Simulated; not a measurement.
# O6WBa2Ni, a composed functional: a self-consistent calculation at fixed positions

Program: an electronic-structure code (development build), plane waves with its own PAW datasets. The cell is strained, with displaced atoms. It was generated, and needn't be a real material.

## Input

Lengths are in Å, energies in eV and positions fractional. Keys for the starting density, mixing and convergence are left out.

```yaml
crystal:
  lattice:
    - [-0.076332, 4.046801, 4.097475]
    - [4.040547, -0.101112, 4.122255]
    - [4.069901, 4.100936, -0.130467]
  atoms:
    - { symbol: O, position: [0.776438, 0.223985, 0.226147] }
    - { symbol: O, position: [0.226226, 0.743804, 0.235681] }
    - { symbol: O, position: [0.232592, 0.766902, 0.790618] }
    - { symbol: O, position: [0.762396, 0.219293, 0.783041] }
    - { symbol: O, position: [0.232683, 0.24098, 0.793315] }
    - { symbol: O, position: [0.760904, 0.794383, 0.214145] }
    - { symbol: W, position: [0.988096, 0.988715, 0.017253] }
    - { symbol: Ba, position: [0.243646, 0.237437, 0.248185] }
    - { symbol: Ba, position: [0.754431, 0.753957, 0.742415] }
    - { symbol: Ni, position: [0.503566, 0.504796, 0.508775] }
kpoints:
  mp_grid: { grid: [4, 4, 4], shift: [0.5, 0.5, 0.0] }
magnetization:
  spin_polarized: false
scf:
  occupations: { method: fermi_dirac }
  lower_state_search: "off"
hamiltonian:
  pseudopotentials: { kind: paw }
  xc: { exchange: rpbe, correlation: pbe }
basis:
  ecutwfc: 420
```

## Result

- Free energy: -31581.4473 eV per cell, -3158.1447 eV per atom (its zero depends on the PAW datasets)
- Energy extrapolated to zero smearing: -31581.3571 eV per cell
- Valence electrons: 88
- k-points at the start of the run: 32
- Spin: not polarised

Electrons near each atom are the smooth valence density's integral over a sphere (radii in Å: O 0.95, W 1.40, Ba 1.40, Ni 1.38). The spheres may overlap, only waves up to 11 Å⁻¹ are summed, and the values aren't ionic charges.

| Atom | Electrons |
|---|---|
| O 1 | 5.78 |
| O 2 | 5.73 |
| O 3 | 5.77 |
| O 4 | 5.73 |
| O 5 | 5.65 |
| O 6 | 5.84 |
| W 7 | 14.19 |
| Ba 8 | 7.41 |
| Ba 9 | 7.37 |
| Ni 10 | 17.07 |

Long-wave Fourier components of the smooth valence density, as its integral over the cell times exp(-iG·r), in electrons:

| h k l | d, Å | Re | Im |
|---|---|---|---|
| 0 0 1 | 4.850 | 0.81 | -0.45 |
| 0 1 0 | 4.805 | -0.73 | 1.07 |
| 1 0 0 | 4.768 | -1.39 | 1.05 |
| 1 1 1 | 4.652 | -2.07 | 2.00 |
| 1 1 0 | 4.172 | 24.4 | 2.75 |
| 1 0 1 | 4.122 | 24.3 | -2.53 |
| 0 1 1 | 4.092 | 24.6 | -2.83 |
| 0 1 -1 | 2.989 | 19.4 | 1.52 |
| 1 0 -1 | 2.960 | 19.0 | 1.85 |
| 1 -1 0 | 2.922 | 18.3 | 2.35 |
| 1 1 2 | 2.887 | 18.3 | -2.67 |
| 1 2 1 | 2.884 | 18.0 | 3.47 |
| 2 1 1 | 2.878 | 17.9 | -1.48 |
| 1 1 -1 | 2.550 | -7.66 | 2.04 |

This state isn't known to be the ground state.
